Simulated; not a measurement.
# Fe5Y, PBEsol: a self-consistent calculation at fixed positions

Program: an electronic-structure code (development build), plane waves with its own PAW datasets. The cell matches entry 1522576 of the Crystallography Open Database, at 1.020 times its volume per atom.

## Input

Lengths are in Å, energies in eV and positions fractional. Keys for the starting density, mixing and convergence are left out.

```yaml
crystal:
  lattice:
    - [2.451519, 4.246151, 0.0]
    - [-2.451519, 4.246151, 0.0]
    - [0.0, 0.0, 4.087543]
  atoms:
    - { symbol: Fe, position: [0.5, 0.5, 0.5] }
    - { symbol: Fe, position: [0.5, 0.0, 0.5] }
    - { symbol: Fe, position: [0.0, 0.5, 0.5] }
    - { symbol: "Y", position: [0.0, 0.0, 0.0] }
    - { symbol: Fe, position: [0.3333, 0.3334, 0.0] }
    - { symbol: Fe, position: [0.6666, 0.6667, 0.0] }
kpoints:
  mp_grid: { grid: [4, 4, 5], shift: [0.0, 0.0, 0.5] }
magnetization:
  spin_polarized: false
scf:
  occupations: { method: cold, width: 0.2773 }
  lower_state_search: "off"
hamiltonian:
  pseudopotentials: { kind: paw }
  xc: pbesol
basis:
  ecutwfc: 420
```

## Result

- Free energy: -26037.7959 eV per cell, -4339.6326 eV per atom (its zero depends on the PAW datasets)
- Energy extrapolated to zero smearing: -26037.7474 eV per cell
- Valence electrons: 91
- k-points at the start of the run: 21
- Spin: not polarised

Electrons near each atom are the smooth valence density's integral over a sphere (radii in Å: Fe 1.40, Y 1.40). The spheres may overlap, only waves up to 11 Å⁻¹ are summed, and the values aren't ionic charges.

| Atom | Electrons |
|---|---|
| Fe 1 | 15.99 |
| Fe 2 | 15.99 |
| Fe 3 | 15.99 |
| Y 4 | 8.99 |
| Fe 5 | 15.93 |
| Fe 6 | 15.93 |

Long-wave Fourier components of the smooth valence density, as its integral over the cell times exp(-iG·r), in electrons:

| h k l | d, Å | Re | Im |
|---|---|---|---|
| 0 1 0 | 4.246 | -19.4 | 0.00 |
| 1 0 0 | 4.246 | -19.4 | 0.00 |
| 1 1 0 | 4.246 | -19.4 | 0.00 |
| 0 0 1 | 4.088 | -6.08 | 0.00 |
| 0 1 1 | 2.945 | 5.13 | 0.00 |
| 0 1 -1 | 2.945 | 5.13 | 0.00 |
| 1 0 1 | 2.945 | 5.13 | 0.00 |
| 1 0 -1 | 2.945 | 5.13 | 0.00 |
| 1 1 1 | 2.945 | 5.13 | 0.00 |
| 1 1 -1 | 2.945 | 5.13 | 0.00 |
| 1 -1 0 | 2.451 | 13.9 | 0.01 |
| 1 2 0 | 2.451 | 13.9 | -0.01 |
| 2 1 0 | 2.451 | 13.9 | 0.01 |
| 0 2 0 | 2.123 | 20.8 | 0.01 |

This state isn't known to be the ground state.
